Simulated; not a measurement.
# F6SrYRb2, r2SCAN: a self-consistent calculation at fixed positions

Program: an electronic-structure code (development build), plane waves with its own PAW datasets. The cell is a known structure type with other elements put in, at an estimated volume. It was generated, and needn't be a real material.

## Input

Lengths are in Å, energies in eV and positions fractional. Keys for the starting density, mixing and convergence are left out.

```yaml
crystal:
  lattice:
    - [0.0, 4.585559, 4.585559]
    - [4.585559, 0.0, 4.585559]
    - [4.585559, 4.585559, 0.0]
  atoms:
    - { symbol: F, position: [0.756, 0.244, 0.244] }
    - { symbol: F, position: [0.244, 0.756, 0.244] }
    - { symbol: F, position: [0.244, 0.756, 0.756] }
    - { symbol: F, position: [0.756, 0.244, 0.756] }
    - { symbol: F, position: [0.244, 0.244, 0.756] }
    - { symbol: F, position: [0.756, 0.756, 0.244] }
    - { symbol: Sr, position: [0.5, 0.5, 0.5] }
    - { symbol: "Y", position: [0.0, 0.0, 0.0] }
    - { symbol: Rb, position: [0.25, 0.25, 0.25] }
    - { symbol: Rb, position: [0.75, 0.75, 0.75] }
kpoints:
  mp_grid: { grid: [4, 4, 4], shift: [0.0, 0.0, 0.0] }
magnetization:
  spin_polarized: false
scf:
  occupations: { method: gaussian, width: 0.1745 }
  lower_state_search: "off"
hamiltonian:
  pseudopotentials: { kind: paw }
  xc: r2scan
basis:
  ecutwfc: 500
```

## Result

- Free energy: -18846.6853 eV per cell, -1884.6685 eV per atom (its zero depends on the PAW datasets)
- Energy extrapolated to zero smearing: -18846.6612 eV per cell
- Valence electrons: 81
- k-points at the start of the run: 8
- Spin: not polarised

Electrons near each atom are the smooth valence density's integral over a sphere (radii in Å: F 0.96, Sr 1.40, Y 1.40, Rb 1.40). The spheres may overlap, only waves up to 11 Å⁻¹ are summed, and the values aren't ionic charges.

| Atom | Electrons |
|---|---|
| F 1 | 6.75 |
| F 2 | 6.75 |
| F 3 | 6.75 |
| F 4 | 6.75 |
| F 5 | 6.75 |
| F 6 | 6.75 |
| Sr 7 | 8.17 |
| Y 8 | 8.89 |
| Rb 9 | 7.46 |
| Rb 10 | 7.46 |

Long-wave Fourier components of the smooth valence density, as its integral over the cell times exp(-iG·r), in electrons:

| h k l | d, Å | Re | Im |
|---|---|---|---|
| 0 0 1 | 5.295 | 2.21 | 0.00 |
| 0 1 0 | 5.295 | 2.21 | 0.00 |
| 1 0 0 | 5.295 | 2.21 | 0.00 |
| 1 1 1 | 5.295 | 2.21 | 0.00 |
| 0 1 1 | 4.586 | 14.8 | 0.00 |
| 1 0 1 | 4.586 | 14.8 | 0.00 |
| 1 1 0 | 4.586 | 14.8 | 0.00 |
| 0 1 -1 | 3.243 | 8.41 | 0.00 |
| 1 0 -1 | 3.243 | 8.41 | 0.00 |
| 1 1 2 | 3.243 | 8.41 | 0.00 |
| 1 2 1 | 3.243 | 8.41 | 0.00 |
| 1 -1 0 | 3.243 | 8.41 | 0.00 |
| 2 1 1 | 3.243 | 8.41 | 0.00 |
| 0 1 2 | 2.765 | 0.14 | 0.00 |

This state isn't known to be the ground state.
